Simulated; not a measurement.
# Lu2Ni2Al8, PBE: a self-consistent calculation at fixed positions

Program: an electronic-structure code (development build), plane waves with its own PAW datasets. The cell is a known structure type with other elements put in, then strained and with its atoms displaced. It was generated, and needn't be a real material.

## Input

Lengths are in Å, energies in eV and positions fractional. Keys for the starting density, mixing and convergence are left out.

```yaml
crystal:
  lattice:
    - [4.120678, -0.00517, -0.027047]
    - [2.070176, -7.878434, 0.011648]
    - [0.043661, 0.021356, -6.727161]
  atoms:
    - { symbol: Lu, position: [0.421462, 0.227118, 0.726361] }
    - { symbol: Lu, position: [0.552615, 0.782315, 0.263464] }
    - { symbol: Ni, position: [0.742257, 0.543219, 0.770683] }
    - { symbol: Ni, position: [0.230418, 0.444436, 0.227779] }
    - { symbol: Al, position: [0.216156, 0.624238, 0.97467] }
    - { symbol: Al, position: [0.757394, 0.39315, 0.414993] }
    - { symbol: Al, position: [0.83374, 0.385768, 0.045025] }
    - { symbol: Al, position: [0.20286, 0.612452, 0.544374] }
    - { symbol: Al, position: [0.573017, 0.833956, 0.739089] }
    - { symbol: Al, position: [0.418745, 0.158705, 0.255872] }
    - { symbol: Al, position: [0.990895, 0.985795, 0.010484] }
    - { symbol: Al, position: [0.982684, 0.008426, 0.519214] }
kpoints:
  mp_grid: { grid: [5, 3, 3], shift: [0.0, 0.5, 0.0] }
magnetization:
  spin_polarized: false
scf:
  occupations: { method: fermi_dirac }
  lower_state_search: "off"
hamiltonian:
  pseudopotentials: { kind: paw }
  xc: pbe
basis:
  ecutwfc: 420
```

## Result

- Free energy: -45448.7979 eV per cell, -3787.3998 eV per atom (its zero depends on the PAW datasets)
- Energy extrapolated to zero smearing: -45448.7258 eV per cell
- Valence electrons: 110
- k-points at the start of the run: 23
- Spin: not polarised

Electrons near each atom are the smooth valence density's integral over a sphere (radii in Å: Lu 1.40, Ni 1.38, Al 1.40). The spheres may overlap, only waves up to 11 Å⁻¹ are summed, and the values aren't ionic charges.

| Atom | Electrons |
|---|---|
| Lu 1 | 22.83 |
| Lu 2 | 22.88 |
| Ni 3 | 17.91 |
| Ni 4 | 18.16 |
| Al 5 | 2.31 |
| Al 6 | 2.28 |
| Al 7 | 2.48 |
| Al 8 | 2.16 |
| Al 9 | 2.09 |
| Al 10 | 2.14 |
| Al 11 | 1.91 |
| Al 12 | 1.98 |

Long-wave Fourier components of the smooth valence density, as its integral over the cell times exp(-iG·r), in electrons:

| h k l | d, Å | Re | Im |
|---|---|---|---|
| 0 1 0 | 7.876 | -24.7 | -1.19 |
| 0 0 1 | 6.727 | -0.69 | -0.82 |
| 0 1 -1 | 5.131 | -33.0 | 2.47 |
| 0 1 1 | 5.099 | 22.6 | 0.17 |
| 1 1 0 | 3.989 | -29.7 | -2.35 |
| 1 0 0 | 3.984 | -33.4 | -2.77 |
| 0 2 0 | 3.938 | -10.2 | 4.16 |
| 1 0 1 | 3.449 | -9.47 | -0.64 |
| 1 1 1 | 3.448 | -2.74 | 0.76 |
| 1 1 -1 | 3.414 | 4.65 | -2.90 |
| 0 2 -1 | 3.408 | -21.5 | 0.19 |
| 1 0 -1 | 3.406 | 18.4 | 1.70 |
| 0 2 1 | 3.389 | 35.6 | 1.37 |
| 0 0 2 | 3.363 | -60.8 | -2.82 |

This state isn't known to be the ground state.
